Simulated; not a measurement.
# Ag2B8V2K4, r2SCAN: a self-consistent calculation at fixed positions

Program: an electronic-structure code (development build), plane waves with its own PAW datasets. The cell is a known structure type with other elements put in, then strained and with its atoms displaced. It was generated, and needn't be a real material.

## Input

Lengths are in Å, energies in eV and positions fractional. Keys for the starting density, mixing and convergence are left out.

```yaml
crystal:
  lattice:
    - [-5.183744, -0.038997, 0.008183]
    - [2.576047, -0.092259, 9.909409]
    - [2.635302, 5.778982, -0.068449]
  atoms:
    - { symbol: Ag, position: [0.635104, 0.25233, 0.257941] }
    - { symbol: Ag, position: [0.373048, 0.740722, 0.757035] }
    - { symbol: B, position: [0.745447, 0.133306, 0.035612] }
    - { symbol: B, position: [0.36475, 0.13569, 0.459559] }
    - { symbol: B, position: [0.071042, 0.372775, 0.452436] }
    - { symbol: B, position: [0.293032, 0.367397, 0.04015] }
    - { symbol: B, position: [0.261033, 0.880837, 0.966727] }
    - { symbol: B, position: [0.603255, 0.875447, 0.540139] }
    - { symbol: B, position: [0.920169, 0.639583, 0.537391] }
    - { symbol: B, position: [0.716427, 0.626596, 0.956385] }
    - { symbol: V, position: [0.115092, 0.257309, 0.239606] }
    - { symbol: V, position: [0.868504, 0.759545, 0.739358] }
    - { symbol: K, position: [0.05613, 0.118062, 0.753482] }
    - { symbol: K, position: [0.695872, 0.391018, 0.756159] }
    - { symbol: K, position: [0.932615, 0.888314, 0.245865] }
    - { symbol: K, position: [0.323192, 0.616311, 0.263295] }
kpoints:
  mp_grid: { grid: [4, 2, 3], shift: [0.5, 0.5, 0.0] }
magnetization:
  spin_polarized: false
scf:
  occupations: { method: fermi_dirac }
  lower_state_search: "off"
hamiltonian:
  pseudopotentials: { kind: paw }
  xc: r2scan
basis:
  ecutwfc: 500
```

## Result

- Free energy: -28440.5351 eV per cell, -1777.5334 eV per atom (its zero depends on the PAW datasets)
- Energy extrapolated to zero smearing: -28440.3070 eV per cell
- Valence electrons: 124
- k-points at the start of the run: 12
- Spin: not polarised

Electrons near each atom are the smooth valence density's integral over a sphere (radii in Å: Ag 1.40, B 1.15, V 1.40, K 1.40). The spheres may overlap, only waves up to 11 Å⁻¹ are summed, and the values aren't ionic charges.

| Atom | Electrons |
|---|---|
| Ag 1 | 18.43 |
| Ag 2 | 18.40 |
| B 3 | 2.45 |
| B 4 | 2.38 |
| B 5 | 2.49 |
| B 6 | 2.46 |
| B 7 | 2.34 |
| B 8 | 2.41 |
| B 9 | 2.50 |
| B 10 | 2.37 |
| V 11 | 13.01 |
| V 12 | 12.85 |
| K 13 | 7.94 |
| K 14 | 7.93 |
| K 15 | 7.93 |
| K 16 | 7.94 |

Long-wave Fourier components of the smooth valence density, as its integral over the cell times exp(-iG·r), in electrons:

| h k l | d, Å | Re | Im |
|---|---|---|---|
| 0 1 0 | 9.912 | -1.14 | -0.24 |
| 0 0 1 | 5.758 | -0.05 | -0.14 |
| 0 1 -1 | 5.028 | 39.4 | -0.87 |
| 0 2 0 | 4.956 | -50.8 | 0.74 |
| 0 1 1 | 4.931 | -38.4 | -0.56 |
| 1 0 -1 | 4.635 | -0.76 | -0.47 |
| 1 -1 -1 | 4.610 | -0.61 | -0.78 |
| 1 -1 0 | 4.580 | 0.78 | 3.20 |
| 1 0 0 | 4.567 | 0.59 | 1.90 |
| 1 1 -1 | 3.881 | -15.3 | -1.75 |
| 1 -2 0 | 3.842 | 17.5 | -3.03 |
| 1 -2 -1 | 3.837 | 16.6 | -0.76 |
| 1 1 0 | 3.818 | 18.2 | -1.22 |
| 0 2 -1 | 3.798 | -1.64 | 0.34 |

This state isn't known to be the ground state.
